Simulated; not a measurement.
# Ag2Hg2As2S6, a composed functional: a self-consistent calculation at fixed positions

Program: an electronic-structure code (development build), plane waves with its own PAW datasets. The cell is a known structure type with other elements put in, at an estimated volume, with no exact symmetry. It was generated, and needn't be a real material.

## Input

Lengths are in Å, energies in eV and positions fractional. Keys for the starting density, mixing and convergence are left out.

```yaml
crystal:
  lattice:
    - [-8.10747247, -0.19638986, 0.03476506]
    - [-1.63753921, -5.60299576, 2.8646754]
    - [-1.35090424, 5.6257094, 3.04194196]
  atoms:
    - { symbol: Ag, position: [0.729546, 0.008949, 0.05731] }
    - { symbol: Ag, position: [0.249994, 0.040687, 0.014951] }
    - { symbol: Hg, position: [0.211967, 0.688488, 0.306205] }
    - { symbol: Hg, position: [0.674712, 0.379304, 0.717429] }
    - { symbol: As, position: [0.73324, 0.653042, 0.341998] }
    - { symbol: As, position: [0.197929, 0.368965, 0.686736] }
    - { symbol: S, position: [0.591134, 0.412514, 0.410757] }
    - { symbol: S, position: [0.090807, 0.422242, 0.398691] }
    - { symbol: S, position: [0.007263, 0.189066, 0.754594] }
    - { symbol: S, position: [0.500325, 0.782882, 0.208438] }
    - { symbol: S, position: [0.571935, 0.038199, 0.770943] }
    - { symbol: S, position: [0.0655, 0.767035, 0.007866] }
kpoints:
  mp_grid: { grid: [3, 4, 4], shift: [0.5, 0.5, 0.0] }
magnetization:
  spin_polarized: false
scf:
  occupations: { method: fermi_dirac }
  lower_state_search: "off"
hamiltonian:
  pseudopotentials: { kind: paw }
  xc: { exchange: r2scan, correlation: pbe }
basis:
  ecutwfc: 500
```

## Result

- Free energy: -58023.6299 eV per cell, -4835.3025 eV per atom (its zero depends on the PAW datasets)
- Energy extrapolated to zero smearing: -58023.6299 eV per cell
- Valence electrons: 144
- k-points at the start of the run: 24
- Spin: not polarised

Electrons near each atom are the smooth valence density's integral over a sphere (radii in Å: Ag 1.40, Hg 1.40, As 1.40, S 1.32). The spheres may overlap, only waves up to 11 Å⁻¹ are summed, and the values aren't ionic charges.

| Atom | Electrons |
|---|---|
| Ag 1 | 18.15 |
| Ag 2 | 18.07 |
| Hg 3 | 18.51 |
| Hg 4 | 18.58 |
| As 5 | 13.87 |
| As 6 | 14.18 |
| S 7 | 5.56 |
| S 8 | 5.48 |
| S 9 | 5.30 |
| S 10 | 5.31 |
| S 11 | 5.30 |
| S 12 | 5.48 |

Long-wave Fourier components of the smooth valence density, as the integral over the cell of the density times exp(-iG·r), in electrons:

| h k l | d, Å | Re | Im |
|---|---|---|---|
| 1 0 0 | 7.209 | -3.18 | -1.01 |
| 0 1 -1 | 5.607 | 1.06 | 4.60 |
| 1 1 0 | 5.419 | 2.20 | -0.05 |
| 1 0 1 | 5.344 | -5.97 | -3.55 |
| 0 0 1 | 5.286 | 9.42 | -6.18 |
| 0 1 0 | 5.148 | -2.56 | -0.88 |
| 1 1 -1 | 4.558 | -6.38 | 2.42 |
| 1 -1 1 | 4.305 | 3.27 | 4.54 |
| 2 1 0 | 3.811 | -9.41 | 12.5 |
| 2 0 1 | 3.708 | -2.83 | 18.8 |
| 1 0 -1 | 3.650 | 4.32 | -0.49 |
| 2 0 0 | 3.604 | -54.2 | -42.2 |
| 1 -1 0 | 3.538 | -5.87 | -3.25 |
| 1 1 1 | 3.305 | 2.19 | 1.80 |

This state isn't known to be the ground state.
